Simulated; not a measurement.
# Ir4Pr2, HSE06: a self-consistent calculation at fixed positions

Program: an electronic-structure code (development build), plane waves with its own PAW datasets. The cell is a known structure type with other elements put in, at an estimated volume. It was generated, and needn't be a real material.

## Input

Lengths are in Å, energies in eV and positions fractional. Keys for the starting density, mixing and convergence are left out.

```yaml
crystal:
  lattice:
    - [0.0, 3.872464, 3.872464]
    - [3.872464, 0.0, 3.872464]
    - [3.872464, 3.872464, 0.0]
  atoms:
    - { symbol: Ir, position: [0.625, 0.625, 0.625] }
    - { symbol: Ir, position: [0.125, 0.625, 0.625] }
    - { symbol: Ir, position: [0.625, 0.625, 0.125] }
    - { symbol: Ir, position: [0.625, 0.125, 0.625] }
    - { symbol: Pr, position: [0.0, 0.0, 0.0] }
    - { symbol: Pr, position: [0.25, 0.25, 0.25] }
kpoints:
  mp_grid: { grid: [2, 2, 2], shift: [0, 0, 0] }
magnetization:
  spin_polarized: false
scf:
  occupations: { method: fermi_dirac }
hamiltonian:
  pseudopotentials: { kind: paw }
  xc: hse06
basis:
  ecutwfc: 420
```

## Result

The hybrid ran on the mesh above. Its free energy and density were then corrected to a 4×4×4 mesh, by adding the change that a PBE run showed between the two meshes.

- Free energy: -61624.9427 eV per cell, -10270.8238 eV per atom (its zero depends on the PAW datasets)
- Valence electrons: 94
- k-points at the start of the run: 3
- Spin: not polarised

Electrons near each atom are the smooth valence density's integral over a sphere (radii in Å: Ir 1.40, Pr 1.40). The spheres may overlap, only waves up to 11 Å⁻¹ are summed, and the values aren't ionic charges.

| Atom | Electrons |
|---|---|
| Ir 1 | 16.05 |
| Ir 2 | 16.05 |
| Ir 3 | 16.05 |
| Ir 4 | 16.05 |
| Pr 5 | 10.42 |
| Pr 6 | 10.42 |

Long-wave Fourier components of the smooth valence density, as its integral over the cell times exp(-iG·r), in electrons:

| h k l | d, Å | Re | Im |
|---|---|---|---|
| 0 1 0 | 4.471 | -10.2 | 10.2 |
| 1 0 0 | 4.471 | -10.2 | 10.2 |
| 1 1 1 | 4.471 | -10.2 | -10.2 |
| 0 0 1 | 4.471 | -10.2 | 10.2 |
| 1 2 1 | 2.738 | 9.45 | 0.00 |
| 2 1 1 | 2.738 | 9.45 | 0.00 |
| 1 1 2 | 2.738 | 9.45 | 0.00 |
| 1 -1 0 | 2.738 | 9.45 | 0.00 |
| 0 1 -1 | 2.738 | 9.45 | 0.00 |
| 1 0 -1 | 2.738 | 9.45 | 0.00 |
| 1 2 2 | 2.335 | 14.0 | -14.0 |
| 2 1 2 | 2.335 | 14.0 | -14.0 |
| 0 2 1 | 2.335 | 14.0 | 14.0 |
| 2 0 1 | 2.335 | 14.0 | 14.0 |

This state isn't known to be the ground state.
